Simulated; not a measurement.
# BaCoB2O6, PBEsol: a self-consistent calculation at fixed positions

Program: an electronic-structure code (development build), plane waves with its own PAW datasets. The cell is a known structure type with other elements put in, at an estimated volume. It was generated, and needn't be a real material.

## Input

Lengths are in Å, energies in eV and positions fractional. Keys for the starting density, mixing and convergence are left out.

```yaml
crystal:
  lattice:
    - [2.469004, 4.27644, 0.0]
    - [-2.469004, 4.27644, 0.0]
    - [-2.469004, 1.425477, 5.371733]
  atoms:
    - { symbol: Ba, position: [0.0, 0.0, 0.0] }
    - { symbol: Co, position: [0.5, 0.0, 0.5] }
    - { symbol: B, position: [0.7658, 0.4684, 0.2974] }
    - { symbol: B, position: [0.2342, 0.5316, 0.7026] }
    - { symbol: O, position: [0.0767, 0.2869, 0.2905] }
    - { symbol: O, position: [0.6364, 0.7862, 0.2905] }
    - { symbol: O, position: [0.5774, 0.3459, 0.2905] }
    - { symbol: O, position: [0.9233, 0.7131, 0.7095] }
    - { symbol: O, position: [0.3636, 0.2138, 0.7095] }
    - { symbol: O, position: [0.4226, 0.6541, 0.7095] }
kpoints:
  mp_grid: { grid: [4, 5, 4], shift: [0.5, 0.0, 0.0] }
magnetization:
  spin_polarized: true
  magnetic_field: -24.17
scf:
  occupations: { method: fermi_dirac }
hamiltonian:
  pseudopotentials: { kind: paw }
  xc: pbesol
basis:
  ecutwfc: 420
```

## Result

- Free energy: -14631.4150 eV per cell, -1463.1415 eV per atom (its zero depends on the PAW datasets)
- Energy extrapolated to zero smearing: -14631.3555 eV per cell
- Valence electrons: 69
- k-points at the start of the run: 40
- Spin: collinear
- Total spin moment of the cell: about -0.9 μB

Electrons near each atom are the smooth valence density's integral over a sphere (radii in Å: Ba 1.40, Co 1.39, B 1.15, O 0.95). The spheres may overlap, only waves up to 11 Å⁻¹ are summed, and the values aren't ionic charges. The spin moments are the program's own, from other spheres that don't overlap.

| Atom | Electrons | Spin moment, μB |
|---|---|---|
| Ba 1 | 7.34 | -0.01 |
| Co 2 | 17.84 | -0.56 |
| B 3 | 5.71 | 0.00 |
| B 4 | 5.71 | 0.00 |
| O 5 | 5.85 | -0.04 |
| O 6 | 5.85 | -0.04 |
| O 7 | 5.85 | -0.04 |
| O 8 | 5.85 | -0.04 |
| O 9 | 5.85 | -0.04 |
| O 10 | 5.85 | -0.04 |

Long-wave Fourier components of the smooth valence density, as its integral over the cell times exp(-iG·r), in electrons:

| h k l | d, Å | Re | Im |
|---|---|---|---|
| 0 0 1 | 5.372 | -17.9 | 0.00 |
| 1 1 0 | 4.133 | -15.1 | 0.00 |
| 0 1 1 | 4.133 | -15.1 | 0.00 |
| 1 0 0 | 4.133 | -15.1 | 0.00 |
| 0 1 0 | 3.777 | 9.61 | 0.00 |
| 1 0 -1 | 3.777 | 9.61 | 0.00 |
| 1 1 1 | 3.777 | 9.61 | 0.00 |
| 1 1 -1 | 2.932 | 25.5 | 0.00 |
| 0 1 2 | 2.932 | 25.5 | 0.00 |
| 1 0 1 | 2.932 | 25.5 | 0.00 |
| 0 0 2 | 2.686 | -9.13 | 0.00 |
| 0 1 -1 | 2.574 | -0.36 | 0.00 |
| 1 1 2 | 2.574 | -0.37 | 0.00 |
| 1 0 -2 | 2.574 | -0.37 | 0.00 |

This state isn't known to be the ground state.
